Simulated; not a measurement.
# P4Cu2Y2, PBE: a self-consistent calculation at fixed positions

Program: an electronic-structure code (development build), plane waves with its own PAW datasets. The cell is strained, with displaced atoms. It was generated, and needn't be a real material.

## Input

Lengths are in Å, energies in eV and positions fractional. Keys for the starting density, mixing and convergence are left out.

```yaml
crystal:
  lattice:
    - [2.699806, 2.520826, 0.047994]
    - [2.656498, -2.477981, -0.041722]
    - [-0.011492, -0.162645, -10.082792]
  atoms:
    - { symbol: P, position: [0.274077, 0.2609, 3.9e-05] }
    - { symbol: P, position: [0.727199, 0.733662, 0.99505] }
    - { symbol: Cu, position: [0.258382, 0.263122, 0.511606] }
    - { symbol: Cu, position: [0.749819, 0.723745, 0.495583] }
    - { symbol: "Y", position: [0.245741, 0.790016, 0.78222] }
    - { symbol: "Y", position: [0.725768, 0.270079, 0.231753] }
    - { symbol: P, position: [0.247335, 0.717881, 0.34948] }
    - { symbol: P, position: [0.770553, 0.238544, 0.654852] }
kpoints:
  mp_grid: { grid: [5, 5, 2], shift: [0.5, 0.0, 0.5] }
magnetization:
  spin_polarized: false
scf:
  occupations: { method: fermi_dirac }
  lower_state_search: "off"
hamiltonian:
  pseudopotentials: { kind: paw }
  xc: pbe
basis:
  ecutwfc: 420
```

## Result

- Free energy: -23976.9493 eV per cell, -2997.1187 eV per atom (its zero depends on the PAW datasets)
- Energy extrapolated to zero smearing: -23976.9208 eV per cell
- Valence electrons: 80
- k-points at the start of the run: 25
- Spin: not polarised

Electrons near each atom are the smooth valence density's integral over a sphere (radii in Å: P 1.39, Cu 1.40, Y 1.40). The spheres may overlap, only waves up to 11 Å⁻¹ are summed, and the values aren't ionic charges.

| Atom | Electrons |
|---|---|
| P 1 | 4.57 |
| P 2 | 4.57 |
| Cu 3 | 18.96 |
| Cu 4 | 18.93 |
| Y 5 | 9.02 |
| Y 6 | 8.98 |
| P 7 | 4.85 |
| P 8 | 4.82 |

Long-wave Fourier components of the smooth valence density, as its integral over the cell times exp(-iG·r), in electrons:

| h k l | d, Å | Re | Im |
|---|---|---|---|
| 0 0 1 | 10.078 | -29.8 | 0.91 |
| 0 0 2 | 5.039 | 23.1 | 0.11 |
| 1 0 0 | 3.684 | -2.02 | -0.10 |
| 0 1 0 | 3.623 | -3.84 | -0.34 |
| 1 0 -1 | 3.490 | -9.73 | -1.81 |
| 0 1 1 | 3.436 | -2.62 | 3.39 |
| 1 0 1 | 3.431 | 9.37 | 0.71 |
| 0 1 -1 | 3.385 | 10.2 | -2.16 |
| 0 0 3 | 3.359 | -26.8 | 2.79 |
| 1 0 -2 | 3.012 | -4.40 | -0.28 |
| 0 1 2 | 2.975 | -13.8 | 0.68 |
| 1 0 2 | 2.937 | 2.65 | -0.03 |
| 0 1 -2 | 2.910 | 4.89 | 0.24 |
| 1 1 0 | 2.678 | -18.1 | -1.13 |

This state isn't known to be the ground state.
